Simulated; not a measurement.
# Sn2Cd2Se8Li4, r2SCAN: a self-consistent calculation at fixed positions

Program: an electronic-structure code (development build), plane waves with its own PAW datasets. The cell is a known structure type with other elements put in, at an estimated volume, with no exact symmetry. It was generated, and needn't be a real material.

## Input

Lengths are in Å, energies in eV and positions fractional. Keys for the starting density, mixing and convergence are left out.

```yaml
crystal:
  lattice:
    - [8.0550772, -0.27143108, -0.03729242]
    - [-0.23775305, 7.37688796, 0.02556998]
    - [-0.03041533, 0.02380948, 6.79861908]
  atoms:
    - { symbol: Sn, position: [0.47885, 0.169815, 0.818573] }
    - { symbol: Sn, position: [0.022686, 0.825461, 0.328501] }
    - { symbol: Cd, position: [0.489931, 0.838696, 0.299958] }
    - { symbol: Cd, position: [0.015464, 0.176194, 0.801949] }
    - { symbol: Se, position: [0.485622, 0.1902, 0.172647] }
    - { symbol: Se, position: [0.012585, 0.836756, 0.661806] }
    - { symbol: Se, position: [0.519821, 0.853371, 0.699865] }
    - { symbol: Se, position: [0.043888, 0.184084, 0.234069] }
    - { symbol: Se, position: [0.240332, 0.326191, 0.677936] }
    - { symbol: Se, position: [0.221512, 0.655917, 0.163295] }
    - { symbol: Se, position: [0.723047, 0.363438, 0.700402] }
    - { symbol: Se, position: [0.763822, 0.691597, 0.182878] }
    - { symbol: Li, position: [0.297149, 0.360159, 0.32867] }
    - { symbol: Li, position: [0.259821, 0.694663, 0.797984] }
    - { symbol: Li, position: [0.736665, 0.357692, 0.298559] }
    - { symbol: Li, position: [0.767622, 0.678845, 0.811749] }
kpoints:
  mp_grid: { grid: [3, 3, 3], shift: [0.5, 0.5, 0.0] }
magnetization:
  spin_polarized: false
scf:
  occupations: { method: fermi_dirac, width: 0.0206 }
  lower_state_search: "off"
hamiltonian:
  pseudopotentials: { kind: paw }
  xc: r2scan
basis:
  ecutwfc: 500
```

## Result

- Free energy: -73271.3247 eV per cell, -4579.4578 eV per atom (its zero depends on the PAW datasets)
- Energy extrapolated to zero smearing: -73271.3247 eV per cell
- Valence electrons: 208
- k-points at the start of the run: 14
- Spin: not polarised

Electrons near each atom are the smooth valence density's integral over a sphere (radii in Å: Sn 1.40, Cd 1.40, Se 1.40, Li 1.40). The spheres may overlap, only waves up to 11 Å⁻¹ are summed, and the values aren't ionic charges.

| Atom | Electrons |
|---|---|
| Sn 1 | 12.39 |
| Sn 2 | 12.50 |
| Cd 3 | 18.68 |
| Cd 4 | 18.82 |
| Se 5 | 15.21 |
| Se 6 | 15.31 |
| Se 7 | 15.11 |
| Se 8 | 14.99 |
| Se 9 | 15.37 |
| Se 10 | 15.19 |
| Se 11 | 15.09 |
| Se 12 | 15.17 |
| Li 13 | 3.05 |
| Li 14 | 2.80 |
| Li 15 | 2.62 |
| Li 16 | 2.86 |

Long-wave Fourier components of the smooth valence density, as its integral over the cell times exp(-iG·r), in electrons:

| h k l | d, Å | Re | Im |
|---|---|---|---|
| 1 0 0 | 8.042 | 1.04 | -11.1 |
| 0 1 0 | 7.365 | 22.3 | -1.13 |
| 0 0 1 | 6.798 | -1.95 | 0.39 |
| 1 -1 0 | 5.619 | 6.30 | -0.87 |
| 1 1 0 | 5.261 | -11.6 | -8.25 |
| 1 0 -1 | 5.214 | -0.29 | -6.31 |
| 1 0 1 | 5.170 | -9.11 | 6.35 |
| 0 1 1 | 5.012 | 32.1 | -11.5 |
| 0 1 -1 | 4.979 | -39.8 | -13.0 |
| 1 -1 -1 | 4.355 | -3.88 | -6.52 |
| 1 -1 1 | 4.308 | -3.39 | 4.69 |
| 1 1 -1 | 4.163 | -8.04 | -3.12 |
| 1 1 1 | 4.159 | 1.04 | 8.88 |
| 2 0 0 | 4.021 | 40.8 | -17.3 |

This state isn't known to be the ground state.
